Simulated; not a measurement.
# Sc2O2Br2, a composed functional: a self-consistent calculation at fixed positions

Program: an electronic-structure code (development build), plane waves with its own PAW datasets. The cell is a known structure type with other elements put in, then strained and with its atoms displaced. It was generated, and needn't be a real material.

## Input

Lengths are in Å, energies in eV and positions fractional. Keys for the starting density, mixing and convergence are left out.

```yaml
crystal:
  lattice:
    - [3.826785, 0.110774, 0.024085]
    - [0.110774, 3.999039, 0.079032]
    - [0.04276, 0.140313, 7.018231]
  atoms:
    - { symbol: Sc, position: [0.036916, 0.507498, 0.176569] }
    - { symbol: Sc, position: [0.464024, 0.959903, 0.865804] }
    - { symbol: O, position: [0.964286, 0.977827, 0.011145] }
    - { symbol: O, position: [0.526086, 0.530048, 0.014948] }
    - { symbol: Br, position: [0.032547, 0.486421, 0.636176] }
    - { symbol: Br, position: [0.576568, 0.96475, 0.343076] }
kpoints:
  mp_grid: { grid: [3, 3, 2], shift: [0, 0, 0] }
magnetization:
  spin_polarized: false
scf:
  occupations: { method: fermi_dirac }
hamiltonian:
  pseudopotentials: { kind: paw }
  xc: { preset: r2scan0, exx: 0.237 }
basis:
  ecutwfc: 500
```

## Result

The hybrid ran on the mesh above. Its free energy and density were then corrected to a 5×5×3 mesh, by adding the change that an r2SCAN run showed between the two meshes.

- Free energy: -11011.9450 eV per cell, -1835.3242 eV per atom (its zero depends on the PAW datasets)
- Valence electrons: 48
- k-points at the start of the run: 10
- Spin: not polarised

Electrons near each atom are the smooth valence density's integral over a sphere (radii in Å: Sc 1.40, O 0.95, Br 1.40). The spheres may overlap, only waves up to 11 Å⁻¹ are summed, and the values aren't ionic charges.

| Atom | Electrons |
|---|---|
| Sc 1 | 9.30 |
| Sc 2 | 9.49 |
| O 3 | 5.73 |
| O 4 | 5.75 |
| Br 5 | 6.14 |
| Br 6 | 6.20 |

Long-wave Fourier components of the smooth valence density, as the integral over the cell of the density times exp(-iG·r), in electrons:

| h k l | d, Å | Re | Im |
|---|---|---|---|
| 0 0 1 | 7.014 | 14.9 | -2.82 |
| 0 1 0 | 3.992 | -0.27 | 4.57 |
| 1 0 0 | 3.822 | 0.32 | -0.27 |
| 0 1 1 | 3.529 | 1.97 | 8.13 |
| 0 0 2 | 3.507 | 3.09 | -0.55 |
| 0 1 -1 | 3.412 | 1.73 | -2.71 |
| 1 0 1 | 3.371 | -0.18 | -5.61 |
| 1 0 -1 | 3.341 | -3.83 | 5.12 |
| 1 1 0 | 2.842 | -7.61 | -0.10 |
| 0 1 2 | 2.687 | 0.68 | 15.4 |
| 1 -1 0 | 2.686 | -6.51 | 3.73 |
| 1 1 1 | 2.667 | 8.39 | -0.87 |
| 1 1 -1 | 2.601 | 1.18 | -2.03 |
| 1 0 2 | 2.598 | -3.09 | -11.0 |

This state isn't known to be the ground state.
